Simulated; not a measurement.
# Cl4Se4C2, r2SCAN: a self-consistent calculation at fixed positions

Program: an electronic-structure code (development build), plane waves with its own PAW datasets. The cell is a crystal's, with a point defect. It was generated, and needn't be a real material.

## Input

Lengths are in Å, energies in eV and positions fractional. Keys for the starting density, mixing and convergence are left out.

```yaml
crystal:
  lattice:
    - [6.123583, 0.127112, 0.017602]
    - [-2.943171, 5.389024, -0.118175]
    - [-2.495352, 1.526942, 6.256607]
  atoms:
    - { symbol: Cl, position: [0.574503, 0.355297, 0.191619] }
    - { symbol: Cl, position: [0.458062, 0.661999, 0.782726] }
    - { symbol: Se, position: [0.889596, 0.069842, 0.696371] }
    - { symbol: Se, position: [0.105118, 0.907913, 0.366727] }
    - { symbol: Cl, position: [0.211262, 0.555636, 0.222585] }
    - { symbol: Cl, position: [0.855838, 0.525449, 0.785654] }
    - { symbol: C, position: [0.241668, 0.048864, 0.871496] }
    - { symbol: Se, position: [0.708505, 0.932955, 0.154663] }
    - { symbol: C, position: [0.136947, 0.262287, 0.9944] }
    - { symbol: Se, position: [0.894523, 0.745558, 0.01017] }
kpoints:
  mp_grid: { grid: [4, 4, 3], shift: [0.5, 0.0, 0.5] }
magnetization:
  spin_polarized: false
scf:
  occupations: { method: fermi_dirac }
  lower_state_search: "off"
hamiltonian:
  pseudopotentials: { kind: paw }
  xc: r2scan
basis:
  ecutwfc: 500
```

## Result

- Free energy: -26737.0784 eV per cell, -2673.7078 eV per atom (its zero depends on the PAW datasets)
- Energy extrapolated to zero smearing: -26736.9751 eV per cell
- Valence electrons: 100
- k-points at the start of the run: 24
- Spin: not polarised

Electrons near each atom are the smooth valence density's integral over a sphere (radii in Å: Cl 1.28, Se 1.40, C 1.06). The spheres may overlap, only waves up to 11 Å⁻¹ are summed, and the values aren't ionic charges.

| Atom | Electrons |
|---|---|
| Cl 1 | 6.16 |
| Cl 2 | 6.19 |
| Se 3 | 14.96 |
| Se 4 | 14.79 |
| Cl 5 | 6.17 |
| Cl 6 | 6.23 |
| C 7 | 3.18 |
| Se 8 | 14.79 |
| C 9 | 3.02 |
| Se 10 | 15.19 |

Long-wave Fourier components of the smooth valence density, as its integral over the cell times exp(-iG·r), in electrons:

| h k l | d, Å | Re | Im |
|---|---|---|---|
| 0 0 1 | 6.294 | 19.5 | -7.10 |
| 0 1 0 | 5.311 | 21.8 | 20.0 |
| 1 0 0 | 5.287 | 25.3 | 16.4 |
| 1 -1 -1 | 4.898 | 16.4 | -1.34 |
| 1 -1 0 | 4.777 | 20.3 | 0.84 |
| 1 0 -1 | 4.609 | 4.45 | 8.73 |
| 0 1 1 | 4.600 | 2.71 | 4.78 |
| 0 1 -1 | 3.672 | -15.0 | 13.1 |
| 1 0 1 | 3.653 | -6.75 | 17.8 |
| 1 -1 -2 | 3.333 | -21.5 | -17.8 |
| 1 -1 1 | 3.220 | -2.76 | 1.60 |
| 1 1 0 | 3.184 | 9.43 | 15.8 |
| 0 0 2 | 3.147 | -13.9 | -5.79 |
| 1 -2 -1 | 3.054 | 7.83 | 6.36 |

This state isn't known to be the ground state.
